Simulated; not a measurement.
# Pd2SrP2, a composed functional: a self-consistent calculation at fixed positions

Program: an electronic-structure code (development build), plane waves with its own PAW datasets. The cell is a known structure type with other elements put in, at an estimated volume. It was generated, and needn't be a real material.

## Input

Lengths are in Å, energies in eV and positions fractional. Keys for the starting density, mixing and convergence are left out.

```yaml
crystal:
  lattice:
    - [0.0, 4.33038201, 0.0]
    - [4.33038201, 0.0, 0.0]
    - [2.1651905, 2.1651905, -5.0240358]
  atoms:
    - { symbol: Pd, position: [0.75, 0.25, 0.5] }
    - { symbol: Pd, position: [0.25, 0.75, 0.5] }
    - { symbol: Sr, position: [0.0, 0.0, 0.0] }
    - { symbol: P, position: [0.363, 0.363, 0.274] }
    - { symbol: P, position: [0.637, 0.637, 0.726] }
kpoints:
  mp_grid: { grid: [5, 5, 4], shift: [0.5, 0.5, 0.5] }
magnetization:
  spin_polarized: false
scf:
  occupations: { method: gaussian, width: 0.0355 }
  lower_state_search: "off"
hamiltonian:
  pseudopotentials: { kind: paw }
  xc:
    exchange: { pbe: { weight: 1.0, kappa: 0.591, mu: 0.1267 } }
    correlation: lda
basis:
  ecutwfc: 420
```

## Result

- Free energy: -18938.4309 eV per cell, -3787.6862 eV per atom (its zero depends on the PAW datasets)
- Energy extrapolated to zero smearing: -18938.4295 eV per cell
- Valence electrons: 56
- k-points at the start of the run: 30
- Spin: not polarised

Electrons near each atom are the smooth valence density's integral over a sphere (radii in Å: Pd 1.40, Sr 1.40, P 1.39). The spheres may overlap, only waves up to 11 Å⁻¹ are summed, and the values aren't ionic charges.

| Atom | Electrons |
|---|---|
| Pd 1 | 17.52 |
| Pd 2 | 17.52 |
| Sr 3 | 8.06 |
| P 4 | 4.66 |
| P 5 | 4.66 |

Long-wave Fourier components of the smooth valence density, as its integral over the cell times exp(-iG·r), in electrons:

| h k l | d, Å | Re | Im |
|---|---|---|---|
| 0 0 1 | 5.024 | -24.3 | 0.00 |
| 0 1 1 | 3.977 | 2.44 | 0.00 |
| 1 0 1 | 3.977 | 2.44 | 0.00 |
| 0 1 0 | 3.977 | 2.45 | 0.00 |
| 1 0 0 | 3.977 | 2.45 | 0.00 |
| 1 1 1 | 3.062 | -15.3 | 0.00 |
| 1 -1 0 | 3.062 | -15.3 | 0.00 |
| 0 1 2 | 2.649 | 6.08 | 0.00 |
| 0 1 -1 | 2.649 | 6.08 | 0.00 |
| 1 0 2 | 2.649 | 6.08 | 0.00 |
| 1 0 -1 | 2.649 | 6.08 | 0.00 |
| 1 1 0 | 2.615 | 24.2 | 0.00 |
| 1 -1 1 | 2.615 | 24.2 | 0.00 |
| 1 -1 -1 | 2.615 | 24.2 | 0.00 |

This state isn't known to be the ground state.
